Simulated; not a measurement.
# N6Th3Li6, a composed functional: a self-consistent calculation at fixed positions

Program: an electronic-structure code (development build), plane waves with its own PAW datasets. The cell matches entry 1527914 of the Crystallography Open Database, at 1.038 times its volume per atom.

## Input

Lengths are in Å, energies in eV and positions fractional. Keys for the starting density, mixing and convergence are left out.

```yaml
crystal:
  lattice:
    - [3.238956, 5.610036, 0.0]
    - [-3.238956, 5.610036, 0.0]
    - [0.0, 0.0, 5.616283]
  atoms:
    - { symbol: "N", position: [0.34, 0.67, 0.27] }
    - { symbol: "N", position: [0.99, 0.34, 0.27] }
    - { symbol: "N", position: [0.67, 0.99, 0.27] }
    - { symbol: "N", position: [0.66, 0.33, 0.73] }
    - { symbol: "N", position: [0.01, 0.66, 0.73] }
    - { symbol: "N", position: [0.33, 0.01, 0.73] }
    - { symbol: Th, position: [0.0, 0.0, 0.0] }
    - { symbol: Th, position: [0.3333, 0.3334, 0.02] }
    - { symbol: Th, position: [0.6667, 0.6666, 0.98] }
    - { symbol: Li, position: [0.35, 0.68, 0.63] }
    - { symbol: Li, position: [0.97, 0.35, 0.63] }
    - { symbol: Li, position: [0.68, 0.97, 0.63] }
    - { symbol: Li, position: [0.65, 0.32, 0.37] }
    - { symbol: Li, position: [0.03, 0.65, 0.37] }
    - { symbol: Li, position: [0.32, 0.03, 0.37] }
kpoints:
  mp_grid: { grid: [3, 3, 3], shift: [0.0, 0.0, 0.5] }
magnetization:
  spin_polarized: false
scf:
  occupations: { method: fermi_dirac }
  lower_state_search: "off"
hamiltonian:
  pseudopotentials: { kind: paw }
  xc: { exchange: { pbe: 0.66, slater: 0.34 }, correlation: pbe }
basis:
  ecutwfc: 420
```

## Result

- Free energy: -42722.6760 eV per cell, -2848.1784 eV per atom (its zero depends on the PAW datasets)
- Energy extrapolated to zero smearing: -42722.6759 eV per cell
- Valence electrons: 84
- k-points at the start of the run: 14
- Spin: not polarised

Electrons near each atom are the smooth valence density's integral over a sphere (radii in Å: N 1.02, Th 1.40, Li 1.40). The spheres may overlap, only waves up to 11 Å⁻¹ are summed, and the values aren't ionic charges.

| Atom | Electrons |
|---|---|
| N 1 | 4.68 |
| N 2 | 4.68 |
| N 3 | 4.68 |
| N 4 | 4.68 |
| N 5 | 4.68 |
| N 6 | 4.68 |
| Th 7 | 8.53 |
| Th 8 | 8.55 |
| Th 9 | 8.55 |
| Li 10 | 3.30 |
| Li 11 | 3.30 |
| Li 12 | 3.30 |
| Li 13 | 3.30 |
| Li 14 | 3.30 |
| Li 15 | 3.30 |

Long-wave Fourier components of the smooth valence density, as its integral over the cell times exp(-iG·r), in electrons:

| h k l | d, Å | Re | Im |
|---|---|---|---|
| 0 0 1 | 5.616 | 11.1 | 0.00 |
| 0 1 0 | 5.610 | -0.35 | 0.00 |
| 1 0 0 | 5.610 | -0.34 | 0.00 |
| 1 1 0 | 5.610 | -0.34 | 0.00 |
| 0 1 1 | 3.969 | -1.26 | 0.00 |
| 0 1 -1 | 3.969 | 1.56 | 0.00 |
| 1 0 1 | 3.969 | -1.26 | 0.00 |
| 1 0 -1 | 3.969 | 1.57 | 0.00 |
| 1 1 1 | 3.969 | 1.57 | 0.00 |
| 1 1 -1 | 3.969 | -1.26 | 0.00 |
| 1 -1 0 | 3.239 | -3.63 | 0.00 |
| 1 2 0 | 3.239 | -3.63 | 0.00 |
| 2 1 0 | 3.239 | -3.63 | 0.00 |
| 0 0 2 | 2.808 | -9.68 | 0.00 |

This state isn't known to be the ground state.
